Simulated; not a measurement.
# O4Ta4N4Cd, LDA: a self-consistent calculation at fixed positions

Program: an electronic-structure code (development build), plane waves with its own PAW datasets. The cell is a crystal's, with a point defect. It was generated, and needn't be a real material.

## Input

Lengths are in Å, energies in eV and positions fractional. Keys for the starting density, mixing and convergence are left out.

```yaml
crystal:
  lattice:
    - [-0.018533, 4.022135, 0.006361]
    - [6.767104, -2.041996, -0.009889]
    - [2.101319, -0.020078, -6.681088]
  atoms:
    - { symbol: O, position: [0.121949, 0.257617, 0.79909] }
    - { symbol: O, position: [0.828309, 0.753656, 0.230427] }
    - { symbol: O, position: [0.376133, 0.712569, 0.516856] }
    - { symbol: O, position: [0.622964, 0.265752, 0.486648] }
    - { symbol: Ta, position: [0.615288, 0.236279, 0.784618] }
    - { symbol: Ta, position: [0.386015, 0.797858, 0.190361] }
    - { symbol: Ta, position: [0.273309, 0.598067, 0.79968] }
    - { symbol: Ta, position: [0.710382, 0.397263, 0.18018] }
    - { symbol: "N", position: [0.781704, 0.523142, 0.874062] }
    - { symbol: "N", position: [0.265345, 0.470141, 0.132195] }
    - { symbol: "N", position: [0.470652, 0.90654, 0.843486] }
    - { symbol: "N", position: [0.530896, 0.107885, 0.132414] }
    - { symbol: Cd, position: [0.943274, 0.029252, 0.516273] }
kpoints:
  mp_grid: { grid: [5, 3, 3], shift: [0.5, 0.5, 0.0] }
magnetization:
  spin_polarized: false
scf:
  occupations: { method: fermi_dirac, width: 0.0795 }
  lower_state_search: "off"
hamiltonian:
  pseudopotentials: { kind: paw }
  xc: lda
total_charge: -2
basis:
  ecutwfc: 420
```

## Result

- Free energy: -50549.1121 eV per cell, -3888.3932 eV per atom (its zero depends on the PAW datasets)
- Energy extrapolated to zero smearing: -50549.0421 eV per cell
- Valence electrons: 118
- k-points at the start of the run: 23
- Spin: not polarised

Electrons near each atom are the smooth valence density's integral over a sphere (radii in Å: O 0.95, Ta 1.40, N 1.02, Cd 1.40). The spheres may overlap, only waves up to 11 Å⁻¹ are summed, and the values aren't ionic charges.

| Atom | Electrons |
|---|---|
| O 1 | 5.76 |
| O 2 | 5.73 |
| O 3 | 5.70 |
| O 4 | 5.70 |
| Ta 5 | 11.63 |
| Ta 6 | 11.57 |
| Ta 7 | 11.79 |
| Ta 8 | 11.70 |
| N 9 | 5.16 |
| N 10 | 5.02 |
| N 11 | 4.80 |
| N 12 | 4.91 |
| Cd 13 | 18.77 |

Long-wave Fourier components of the smooth valence density, as its integral over the cell times exp(-iG·r), in electrons:

| h k l | d, Å | Re | Im |
|---|---|---|---|
| 0 0 1 | 6.679 | -0.37 | 3.09 |
| 0 1 0 | 6.444 | 0.84 | -4.65 |
| 0 1 1 | 5.546 | -9.30 | 1.64 |
| 0 1 -1 | 4.066 | -30.3 | 2.34 |
| 1 -1 0 | 3.848 | -10.8 | 7.79 |
| 1 0 0 | 3.831 | -9.67 | 6.15 |
| 1 -1 -1 | 3.477 | -6.90 | -6.72 |
| 1 0 1 | 3.454 | -6.85 | -1.99 |
| 0 1 2 | 3.414 | 19.5 | -6.24 |
| 0 0 2 | 3.340 | -9.55 | -5.04 |
| 0 2 1 | 3.319 | 12.1 | 9.35 |
| 0 2 0 | 3.222 | -4.03 | -2.61 |
| 1 -1 1 | 3.208 | -21.9 | -9.12 |
| 1 0 -1 | 3.206 | -20.5 | -8.18 |

This state isn't known to be the ground state.
